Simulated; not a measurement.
# Si2Mo2PrCNdPb3, a composed functional: a self-consistent calculation at fixed positions

Program: an electronic-structure code (development build), plane waves with its own PAW datasets. The cell is a stack of two films. It was generated, and needn't be a real material.

## Input

Lengths are in Å, energies in eV and positions fractional. Keys for the starting density, mixing and convergence are left out.

```yaml
crystal:
  lattice:
    - [5.324797, 0.064399, -0.050102]
    - [0.056897, 4.620524, -0.015512]
    - [-0.096074, -0.033667, 9.72579]
  atoms:
    - { symbol: Si, position: [0.84193, 0.007402, 0.306797] }
    - { symbol: Si, position: [0.28307, 0.012888, 0.30906] }
    - { symbol: Mo, position: [0.568528, 0.523433, 0.317371] }
    - { symbol: Mo, position: [0.557219, 0.003252, 0.100698] }
    - { symbol: Pr, position: [0.066921, 0.502714, 0.105696] }
    - { symbol: C, position: [0.560129, 0.506293, 0.111981] }
    - { symbol: Nd, position: [0.580452, 0.201463, 0.5864] }
    - { symbol: Pb, position: [0.07175, 0.210476, 0.832805] }
    - { symbol: Pb, position: [0.082635, 0.696755, 0.593325] }
    - { symbol: Pb, position: [0.564786, 0.712215, 0.837101] }
kpoints:
  mp_grid: { grid: [4, 4, 2], shift: [0.5, 0.5, 0.5] }
magnetization:
  spin_polarized: false
scf:
  occupations: { method: fermi_dirac }
  lower_state_search: "off"
hamiltonian:
  pseudopotentials: { kind: paw }
  xc:
    exchange: { pbe: { weight: 1.0, kappa: 1.276, mu: 0.1934 } }
    correlation: pbe
basis:
  ecutwfc: 420
```

## Result

- Free energy: -61233.7846 eV per cell, -6123.3785 eV per atom (its zero depends on the PAW datasets)
- Energy extrapolated to zero smearing: -61233.2263 eV per cell
- Valence electrons: 109
- k-points at the start of the run: 16
- Spin: not polarised

Electrons near each atom are the smooth valence density's integral over a sphere (radii in Å: Si 1.40, Mo 1.40, Pr 1.40, C 1.06, Nd 1.40, Pb 1.40). The spheres may overlap, only waves up to 11 Å⁻¹ are summed, and the values aren't ionic charges.

| Atom | Electrons |
|---|---|
| Si 1 | 3.45 |
| Si 2 | 3.42 |
| Mo 3 | 12.69 |
| Mo 4 | 12.60 |
| Pr 5 | 10.42 |
| C 6 | 3.70 |
| Nd 7 | 11.53 |
| Pb 8 | 12.06 |
| Pb 9 | 11.98 |
| Pb 10 | 12.03 |

Long-wave Fourier components of the smooth valence density, as its integral over the cell times exp(-iG·r), in electrons:

| h k l | d, Å | Re | Im |
|---|---|---|---|
| 0 0 1 | 9.724 | 6.31 | 0.08 |
| 1 0 0 | 5.323 | -14.3 | 4.85 |
| 0 0 2 | 4.862 | -6.49 | -10.9 |
| 1 0 -1 | 4.707 | -6.29 | -12.1 |
| 1 0 1 | 4.632 | 4.49 | 11.2 |
| 0 1 0 | 4.619 | -7.51 | 1.85 |
| 0 1 -1 | 4.183 | 1.88 | -6.52 |
| 0 1 1 | 4.162 | 3.01 | 5.31 |
| 1 0 -2 | 3.625 | 4.87 | 1.10 |
| 1 0 2 | 3.556 | 1.26 | -4.07 |
| 1 1 0 | 3.532 | -4.14 | -0.90 |
| 1 -1 0 | 3.448 | -4.19 | 4.56 |
| 0 1 -2 | 3.360 | 3.82 | 2.55 |
| 1 1 -1 | 3.338 | -20.5 | -14.3 |

This state isn't known to be the ground state.
